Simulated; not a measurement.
# Al3Y3Ge2Ni, PBE: a self-consistent calculation at fixed positions

Program: an electronic-structure code (development build), plane waves with its own PAW datasets. The cell is strained, with displaced atoms. It was generated, and needn't be a real material.

## Input

Lengths are in Å, energies in eV and positions fractional. Keys for the starting density, mixing and convergence are left out.

```yaml
crystal:
  lattice:
    - [3.527628, 6.078449, -0.010249]
    - [-3.463341, 6.041333, 0.0078]
    - [-0.010797, -0.000846, 4.165678]
  atoms:
    - { symbol: Al, position: [0.2494, 0.751907, 0.508582], spin: 0.0 }
    - { symbol: Al, position: [0.743953, 0.013633, 0.53397], spin: 0.0 }
    - { symbol: Al, position: [0.013432, 0.211202, 0.472987], spin: 0.0 }
    - { symbol: "Y", position: [0.600404, 0.409396, 0.00329], spin: 0.0 }
    - { symbol: "Y", position: [0.410339, 0.007907, 0.95828], spin: 0.0 }
    - { symbol: "Y", position: [0.015636, 0.587683, 0.992384], spin: 0.0 }
    - { symbol: Ge, position: [0.342375, 0.311463, 0.508729], spin: 0.0 }
    - { symbol: Ge, position: [0.686022, 0.67094, 0.475513], spin: 0.0 }
    - { symbol: Ni, position: [0.969755, 0.011037, 0.005765], spin: 2.0 }
kpoints:
  mp_grid: { grid: [3, 3, 4], shift: [0.0, 0.0, 0.5] }
magnetization:
  spin_polarized: true
scf:
  occupations: { method: fermi_dirac }
hamiltonian:
  pseudopotentials: { kind: paw }
  xc: pbe
basis:
  ecutwfc: 420
```

## Result

- Free energy: -27594.3395 eV per cell, -3066.0377 eV per atom (its zero depends on the PAW datasets)
- Energy extrapolated to zero smearing: -27594.2489 eV per cell
- Valence electrons: 88
- k-points at the start of the run: 18
- Spin: collinear, with every site's spin moment under 0.01 μB

Electrons near each atom are the smooth valence density's integral over a sphere (radii in Å: Al 1.40, Y 1.40, Ge 1.40, Ni 1.38). The spheres may overlap, only waves up to 11 Å⁻¹ are summed, and the values aren't ionic charges.

| Atom | Electrons |
|---|---|
| Al 1 | 2.01 |
| Al 2 | 2.24 |
| Al 3 | 2.11 |
| Y 4 | 8.99 |
| Y 5 | 9.01 |
| Y 6 | 8.95 |
| Ge 7 | 13.24 |
| Ge 8 | 13.13 |
| Ni 9 | 17.69 |

Long-wave Fourier components of the smooth valence density, as its integral over the cell times exp(-iG·r), in electrons:

| h k l | d, Å | Re | Im |
|---|---|---|---|
| 1 0 0 | 6.083 | 0.73 | 3.68 |
| 1 1 0 | 6.060 | -1.86 | 2.98 |
| 0 1 0 | 6.028 | 2.38 | -2.45 |
| 0 0 1 | 4.166 | 10.4 | 0.53 |
| 2 1 0 | 3.514 | 27.5 | 13.8 |
| 1 -1 0 | 3.495 | 25.9 | -9.64 |
| 1 2 0 | 3.482 | 25.9 | -8.94 |
| 1 0 -1 | 3.445 | 16.5 | 3.23 |
| 0 1 1 | 3.434 | 19.5 | 0.85 |
| 1 1 -1 | 3.433 | 23.3 | 3.24 |
| 1 1 1 | 3.432 | 20.5 | 0.09 |
| 1 0 1 | 3.430 | 22.3 | 0.60 |
| 0 1 -1 | 3.420 | 16.2 | -2.38 |
| 2 0 0 | 3.042 | 10.5 | 5.62 |

This state isn't known to be the ground state.
